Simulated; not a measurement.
# SbSe4Na3, LDA with spin-orbit coupling: a self-consistent calculation at fixed positions

Program: an electronic-structure code (development build), plane waves with its own PAW datasets. The cell is strained, with displaced atoms. It was generated, and needn't be a real material.

## Input

Lengths are in Å, energies in eV and positions fractional. Keys for the starting density, mixing and convergence are left out.

```yaml
crystal:
  lattice:
    - [-4.172877, 3.993444, 3.910174]
    - [3.851501, -4.030585, 3.625937]
    - [3.829695, 3.687403, -3.947314]
  atoms:
    - { symbol: Sb, position: [0.010001, 0.95675, 0.030454] }
    - { symbol: Se, position: [0.403464, 0.394774, 0.370996] }
    - { symbol: Se, position: [0.569583, 0.958632, 0.984399] }
    - { symbol: Se, position: [0.995072, 0.028062, 0.619746] }
    - { symbol: Se, position: [0.018549, 0.620277, 0.00713] }
    - { symbol: Na, position: [0.962202, 0.464819, 0.504331] }
    - { symbol: Na, position: [0.515922, 0.959468, 0.49769] }
    - { symbol: Na, position: [0.504828, 0.489301, 0.947119] }
kpoints:
  mp_grid: { grid: [4, 4, 4], shift: [0.0, 0.5, 0.5] }
magnetization:
  noncollinear: true
  spin_orbit: true
scf:
  occupations: { method: cold, width: 0.046 }
hamiltonian:
  pseudopotentials: { kind: paw_fr }
  xc: lda
basis:
  ecutwfc: 420
```

## Result

- Free energy: -32275.3957 eV per cell, -4034.4245 eV per atom (its zero depends on the PAW datasets)
- Energy extrapolated to zero smearing: -32275.3957 eV per cell
- Valence electrons: 106
- k-points at the start of the run: 32
- Spin: spinor wavefunctions, with every site's spin moment under 0.01 μB

Electrons near each atom are the smooth valence density's integral over a sphere (radii in Å: Sb 1.40, Se 1.40, Na 1.40). The spheres may overlap, only waves up to 11 Å⁻¹ are summed, and the values aren't ionic charges.

| Atom | Electrons |
|---|---|
| Sb 1 | 13.23 |
| Se 2 | 14.95 |
| Se 3 | 14.81 |
| Se 4 | 14.85 |
| Se 5 | 15.20 |
| Na 6 | 8.17 |
| Na 7 | 8.21 |
| Na 8 | 8.23 |

Long-wave Fourier components of the smooth valence density, as the integral over the cell of the density times exp(-iG·r), in electrons:

| h k l | d, Å | Re | Im |
|---|---|---|---|
| 1 -1 0 | 5.668 | 10.1 | 0.67 |
| 1 0 -1 | 5.600 | 10.8 | -5.27 |
| 0 1 -1 | 5.405 | 8.64 | 9.25 |
| 1 0 0 | 5.323 | 7.73 | -1.12 |
| 0 0 1 | 5.180 | 11.6 | 0.56 |
| 0 1 0 | 5.143 | 9.83 | 5.05 |
| 1 -1 1 | 3.829 | -10.3 | -8.01 |
| 1 -1 -1 | 3.819 | -2.76 | -6.49 |
| 1 1 -1 | 3.758 | -11.7 | 6.17 |
| 2 -1 -1 | 3.300 | 2.48 | -23.7 |
| 2 -1 0 | 3.244 | -2.39 | -27.1 |
| 2 0 -1 | 3.209 | 2.28 | -28.2 |
| 1 -2 1 | 3.181 | -5.55 | 14.9 |
| 1 1 -2 | 3.145 | -5.01 | 16.2 |

This state isn't known to be the ground state.
